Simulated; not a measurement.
# PLi2, a composed functional: a self-consistent calculation at fixed positions

Program: an electronic-structure code (development build), plane waves with its own PAW datasets. The cell is a known structure type with other elements put in, then strained and with its atoms displaced. It was generated, and needn't be a real material.

## Input

Lengths are in Å, energies in eV and positions fractional. Keys for the starting density, mixing and convergence are left out.

```yaml
crystal:
  lattice:
    - [0.001539, 2.835201, 2.713825]
    - [2.815874, -0.036072, 2.751436]
    - [2.708939, 2.765878, 0.070862]
  atoms:
    - { symbol: P, position: [0.018149, 0.00238, 0.99981] }
    - { symbol: Li, position: [0.261871, 0.230463, 0.271002] }
    - { symbol: Li, position: [0.741132, 0.740682, 0.745908] }
kpoints:
  mp_grid: { grid: [3, 3, 4], shift: [0, 0, 0] }
magnetization:
  spin_polarized: false
scf:
  occupations: { method: fermi_dirac }
hamiltonian:
  pseudopotentials: { kind: paw }
  xc:
    exchange: pbe
    correlation: pbe
    exx: { coeff: 0.444, omega: 0.105 }
basis:
  ecutwfc: 420
```

## Result

The hybrid ran on the mesh above. Its free energy and density were then corrected to a 6×6×6 mesh, by adding the change that a PBE run showed between the two meshes.

- Free energy: -1166.7795 eV per cell, -388.9265 eV per atom (its zero depends on the PAW datasets)
- Valence electrons: 11
- k-points at the start of the run: 19
- Spin: not polarised

Electrons near each atom are the smooth valence density's integral over a sphere (radii in Å: P 1.39, Li 1.40). The spheres may overlap, only waves up to 11 Å⁻¹ are summed, and the values aren't ionic charges.

| Atom | Electrons |
|---|---|
| P 1 | 4.44 |
| Li 2 | 3.23 |
| Li 3 | 3.23 |

Long-wave Fourier components of the smooth valence density, as its integral over the cell times exp(-iG·r), in electrons:

| h k l | d, Å | Re | Im |
|---|---|---|---|
| 0 1 0 | 3.253 | 2.23 | -0.03 |
| 1 1 1 | 3.200 | 2.47 | -0.26 |
| 1 0 0 | 3.192 | 1.74 | -0.23 |
| 0 0 1 | 3.089 | 1.57 | 0.03 |
| 1 0 1 | 2.817 | -2.07 | 0.05 |
| 0 1 1 | 2.759 | -2.15 | -0.15 |
| 1 1 0 | 2.695 | -2.18 | -0.47 |
| 1 -1 0 | 2.010 | 3.18 | -0.32 |
| 1 2 1 | 1.968 | 3.20 | 0.31 |
| 2 1 1 | 1.960 | 3.13 | -0.01 |
| 0 1 -1 | 1.935 | 3.06 | 0.41 |
| 1 1 2 | 1.934 | 3.06 | -0.09 |
| 1 0 -1 | 1.890 | 3.00 | 0.11 |
| 1 -1 1 | 1.706 | -0.58 | 0.08 |

This state isn't known to be the ground state.
